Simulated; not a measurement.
# AlTe, a composed functional: a self-consistent calculation at fixed positions

Program: an electronic-structure code (development build), plane waves with its own PAW datasets. The cell is a known structure type with other elements put in, at an estimated volume. It was generated, and needn't be a real material.

## Input

Lengths are in Å, energies in eV and positions fractional. Keys for the starting density, mixing and convergence are left out.

```yaml
crystal:
  lattice:
    - [0.0, 3.208153, 3.208153]
    - [3.208153, 0.0, 3.208153]
    - [3.208153, 3.208153, 0.0]
  atoms:
    - { symbol: Al, position: [0.0, 0.0, 0.0] }
    - { symbol: Te, position: [0.25, 0.25, 0.25] }
kpoints:
  mp_grid: { grid: [3, 3, 3], shift: [0, 0, 0] }
magnetization:
  spin_polarized: false
scf:
  occupations: { method: fermi_dirac }
hamiltonian:
  pseudopotentials: { kind: paw }
  xc: { preset: r2scan0, exx: 0.116 }
basis:
  ecutwfc: 500
```

## Result

The hybrid ran on the mesh above. Its free energy and density were then corrected to a 5×5×5 mesh, by adding the change that an r2SCAN run showed between the two meshes.

- Free energy: -7534.9843 eV per cell, -3767.4921 eV per atom (its zero depends on the PAW datasets)
- Valence electrons: 19
- k-points at the start of the run: 4
- Spin: not polarised

Electrons near each atom are the smooth valence density's integral over a sphere (radii in Å: Al 1.40, Te 1.40). The spheres may overlap, only waves up to 11 Å⁻¹ are summed, and the values aren't ionic charges.

| Atom | Electrons |
|---|---|
| Al 1 | 1.85 |
| Te 2 | 14.14 |

Long-wave Fourier components of the smooth valence density, as its integral over the cell times exp(-iG·r), in electrons:

| h k l | d, Å | Re | Im |
|---|---|---|---|
| 0 0 1 | 3.704 | 0.89 | -11.0 |
| 0 1 0 | 3.704 | 0.89 | -11.0 |
| 1 0 0 | 3.704 | 0.89 | -11.0 |
| 1 1 1 | 3.704 | 0.89 | 11.0 |
| 0 1 1 | 3.208 | -9.32 | 0.00 |
| 1 0 1 | 3.208 | -9.32 | 0.00 |
| 1 1 0 | 3.208 | -9.32 | 0.00 |
| 0 1 -1 | 2.268 | 7.01 | 0.00 |
| 1 0 -1 | 2.268 | 7.01 | 0.00 |
| 1 1 2 | 2.268 | 7.01 | 0.00 |
| 1 2 1 | 2.268 | 7.01 | 0.00 |
| 1 -1 0 | 2.268 | 7.01 | 0.00 |
| 2 1 1 | 2.268 | 7.01 | 0.00 |
| 0 1 2 | 1.935 | -0.16 | 5.65 |

This state isn't known to be the ground state.
